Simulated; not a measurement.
# Sr2Pt2Bi2, PBE: a self-consistent calculation at fixed positions

Program: an electronic-structure code (development build), plane waves with its own PAW datasets. The cell is a known structure type with other elements put in, then strained and with its atoms displaced. It was generated, and needn't be a real material.

## Input

Lengths are in Å, energies in eV and positions fractional. Keys for the starting density, mixing and convergence are left out.

```yaml
crystal:
  lattice:
    - [4.623091, -0.048036, 0.139227]
    - [-2.353146, 4.081942, -0.038645]
    - [0.242134, 0.06219, 8.751309]
  atoms:
    - { symbol: Sr, position: [0.014676, 0.003004, 0.010294] }
    - { symbol: Sr, position: [0.986834, 0.990146, 0.486127] }
    - { symbol: Pt, position: [0.339374, 0.679674, 0.249645] }
    - { symbol: Pt, position: [0.658827, 0.322152, 0.746682] }
    - { symbol: Bi, position: [0.326518, 0.654168, 0.750482] }
    - { symbol: Bi, position: [0.678326, 0.337992, 0.250433] }
kpoints:
  mp_grid: { grid: [5, 5, 2], shift: [0.5, 0.0, 0.5] }
magnetization:
  spin_polarized: false
scf:
  occupations: { method: fermi_dirac }
  lower_state_search: "off"
hamiltonian:
  pseudopotentials: { kind: paw }
  xc: pbe
basis:
  ecutwfc: 420
```

## Result

- Free energy: -56931.6589 eV per cell, -9488.6098 eV per atom (its zero depends on the PAW datasets)
- Energy extrapolated to zero smearing: -56931.5779 eV per cell
- Valence electrons: 86
- k-points at the start of the run: 25
- Spin: not polarised

Electrons near each atom are the smooth valence density's integral over a sphere (radii in Å: Sr 1.40, Pt 1.40, Bi 1.40). The spheres may overlap, only waves up to 11 Å⁻¹ are summed, and the values aren't ionic charges.

| Atom | Electrons |
|---|---|
| Sr 1 | 8.03 |
| Sr 2 | 8.04 |
| Pt 3 | 17.05 |
| Pt 4 | 17.00 |
| Bi 5 | 13.02 |
| Bi 6 | 13.08 |

Long-wave Fourier components of the smooth valence density, as its integral over the cell times exp(-iG·r), in electrons:

| h k l | d, Å | Re | Im |
|---|---|---|---|
| 0 0 1 | 8.739 | -0.30 | -1.36 |
| 0 0 2 | 4.370 | -36.8 | -0.23 |
| 0 1 0 | 4.057 | -10.7 | 0.05 |
| 1 -1 0 | 4.050 | -12.4 | -0.10 |
| 1 0 0 | 3.976 | -11.4 | 0.01 |
| 1 -1 1 | 3.736 | 5.36 | -0.19 |
| 0 1 1 | 3.702 | 7.24 | -1.55 |
| 1 0 1 | 3.701 | -4.37 | -2.55 |
| 0 1 -1 | 3.658 | -6.98 | 1.23 |
| 1 -1 -1 | 3.616 | -5.09 | -0.28 |
| 1 0 -1 | 3.543 | 4.61 | -0.05 |
| 1 -1 2 | 3.036 | 28.4 | -0.01 |
| 1 0 2 | 3.029 | 28.3 | 0.37 |
| 0 1 2 | 2.997 | 26.6 | 0.70 |

This state isn't known to be the ground state.
